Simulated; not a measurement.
# Rb3F6Tl, PBE: a self-consistent calculation at fixed positions

Program: an electronic-structure code (development build), plane waves with its own PAW datasets. The cell matches entry 1529657 of the Crystallography Open Database, at 1.017 times its volume per atom.

## Input

Lengths are in Å, energies in eV and positions fractional. Keys for the starting density, mixing and convergence are left out.

```yaml
crystal:
  lattice:
    - [0.0, 6.566723, 0.0]
    - [6.566723, 0.0, 0.0]
    - [3.283362, 3.283362, -4.741516]
  atoms:
    - { symbol: Rb, position: [0.5, 0.5, 0.0] }
    - { symbol: F, position: [0.21, 0.21, 0.58] }
    - { symbol: F, position: [0.79, 0.79, 0.42] }
    - { symbol: Rb, position: [0.75, 0.25, 0.5] }
    - { symbol: Rb, position: [0.25, 0.75, 0.5] }
    - { symbol: F, position: [0.0, 0.29, 0.0] }
    - { symbol: F, position: [0.29, 0.0, 0.0] }
    - { symbol: F, position: [0.0, 0.71, 0.0] }
    - { symbol: F, position: [0.71, 0.0, 0.0] }
    - { symbol: Tl, position: [0.0, 0.0, 0.0] }
kpoints:
  mp_grid: { grid: [4, 4, 4], shift: [0.0, 0.0, 0.5] }
magnetization:
  spin_polarized: false
scf:
  occupations: { method: fermi_dirac }
  lower_state_search: "off"
hamiltonian:
  pseudopotentials: { kind: paw }
  xc: pbe
basis:
  ecutwfc: 420
```

## Result

- Free energy: -26099.2724 eV per cell, -2609.9272 eV per atom (its zero depends on the PAW datasets)
- Energy extrapolated to zero smearing: -26099.2724 eV per cell
- Valence electrons: 82
- k-points at the start of the run: 11
- Spin: not polarised

Electrons near each atom are the smooth valence density's integral over a sphere (radii in Å: Rb 1.40, F 0.96, Tl 1.40). The spheres may overlap, only waves up to 11 Å⁻¹ are summed, and the values aren't ionic charges.

| Atom | Electrons |
|---|---|
| Rb 1 | 7.45 |
| F 2 | 6.75 |
| F 3 | 6.75 |
| Rb 4 | 7.47 |
| Rb 5 | 7.47 |
| F 6 | 6.80 |
| F 7 | 6.80 |
| F 8 | 6.80 |
| F 9 | 6.80 |
| Tl 10 | 12.62 |

Long-wave Fourier components of the smooth valence density, as its integral over the cell times exp(-iG·r), in electrons:

| h k l | d, Å | Re | Im |
|---|---|---|---|
| 0 1 0 | 5.399 | 16.8 | 0.00 |
| 1 0 0 | 5.399 | 16.8 | 0.00 |
| 0 1 1 | 5.399 | 16.8 | 0.00 |
| 1 0 1 | 5.399 | 16.8 | 0.00 |
| 0 0 1 | 4.742 | 17.9 | 0.00 |
| 1 1 1 | 4.643 | 9.71 | 0.00 |
| 1 -1 0 | 4.643 | 9.71 | 0.00 |
| 1 1 0 | 3.317 | 5.57 | 0.00 |
| 1 1 2 | 3.317 | 5.57 | 0.00 |
| 1 -1 1 | 3.317 | 5.57 | 0.00 |
| 1 -1 -1 | 3.317 | 5.57 | 0.00 |
| 0 2 1 | 3.283 | 34.7 | 0.00 |
| 2 0 1 | 3.283 | 34.7 | 0.00 |
| 0 1 2 | 2.848 | 3.37 | 0.00 |

This state isn't known to be the ground state.
